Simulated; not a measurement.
# O3Rb2Al2, a composed functional: a self-consistent calculation at fixed positions

Program: an electronic-structure code (development build), plane waves with its own PAW datasets. The cell is a crystal's, with a point defect. It was generated, and needn't be a real material.

## Input

Lengths are in Å, energies in eV and positions fractional. Keys for the starting density, mixing and convergence are left out.

```yaml
crystal:
  lattice:
    - [2.886329, 5.005257, 0.009162]
    - [-2.932401, 5.031857, 0.057062]
    - [-2.958203, 1.719002, 4.947492]
  atoms:
    - { symbol: O, position: [0.500833, 0.498242, 0.997761] }
    - { symbol: O, position: [0.52736, 0.976695, 0.006203] }
    - { symbol: O, position: [0.490134, 0.992393, 0.498474] }
    - { symbol: Rb, position: [0.117648, 0.765737, 0.376697] }
    - { symbol: Rb, position: [0.885174, 0.233548, 0.604006] }
    - { symbol: Al, position: [0.340551, 0.252881, 0.124018] }
    - { symbol: Al, position: [0.613312, 0.787804, 0.842306] }
kpoints:
  mp_grid: { grid: [4, 4, 4], shift: [0.5, 0.0, 0.0] }
magnetization:
  spin_polarized: false
scf:
  occupations: { method: fermi_dirac, width: 0.1213 }
  lower_state_search: "off"
hamiltonian:
  pseudopotentials: { kind: paw }
  xc: { exchange: r2scan, correlation: pbe }
total_charge: -1
basis:
  ecutwfc: 500
```

## Result

- Free energy: -9340.5632 eV per cell, -1334.3662 eV per atom (its zero depends on the PAW datasets)
- Energy extrapolated to zero smearing: -9340.5094 eV per cell
- Valence electrons: 43
- k-points at the start of the run: 32
- Spin: not polarised

Electrons near each atom are the smooth valence density's integral over a sphere (radii in Å: O 0.95, Rb 1.40, Al 1.40). The spheres may overlap, only waves up to 11 Å⁻¹ are summed, and the values aren't ionic charges.

| Atom | Electrons |
|---|---|
| O 1 | 5.74 |
| O 2 | 5.81 |
| O 3 | 5.84 |
| Rb 4 | 7.53 |
| Rb 5 | 7.53 |
| Al 6 | 2.82 |
| Al 7 | 3.73 |

Long-wave Fourier components of the smooth valence density, as its integral over the cell times exp(-iG·r), in electrons:

| h k l | d, Å | Re | Im |
|---|---|---|---|
| 0 0 1 | 4.912 | -1.89 | -0.55 |
| 0 1 1 | 4.811 | -0.65 | 0.61 |
| 1 0 0 | 4.736 | -8.73 | 0.28 |
| 1 1 0 | 4.731 | 1.12 | -0.54 |
| 1 1 1 | 4.173 | 3.52 | 0.95 |
| 1 0 -1 | 4.160 | -6.08 | 1.19 |
| 0 1 0 | 4.127 | 6.46 | 0.95 |
| 0 1 2 | 3.007 | -4.26 | -0.66 |
| 1 0 1 | 2.958 | -13.3 | 0.59 |
| 1 1 -1 | 2.951 | -4.23 | 0.99 |
| 1 2 1 | 2.912 | 3.87 | 0.66 |
| 1 -1 -1 | 2.909 | 12.9 | 0.78 |
| 2 1 0 | 2.889 | 12.5 | -0.10 |
| 1 1 2 | 2.556 | -7.64 | -0.36 |

This state isn't known to be the ground state.
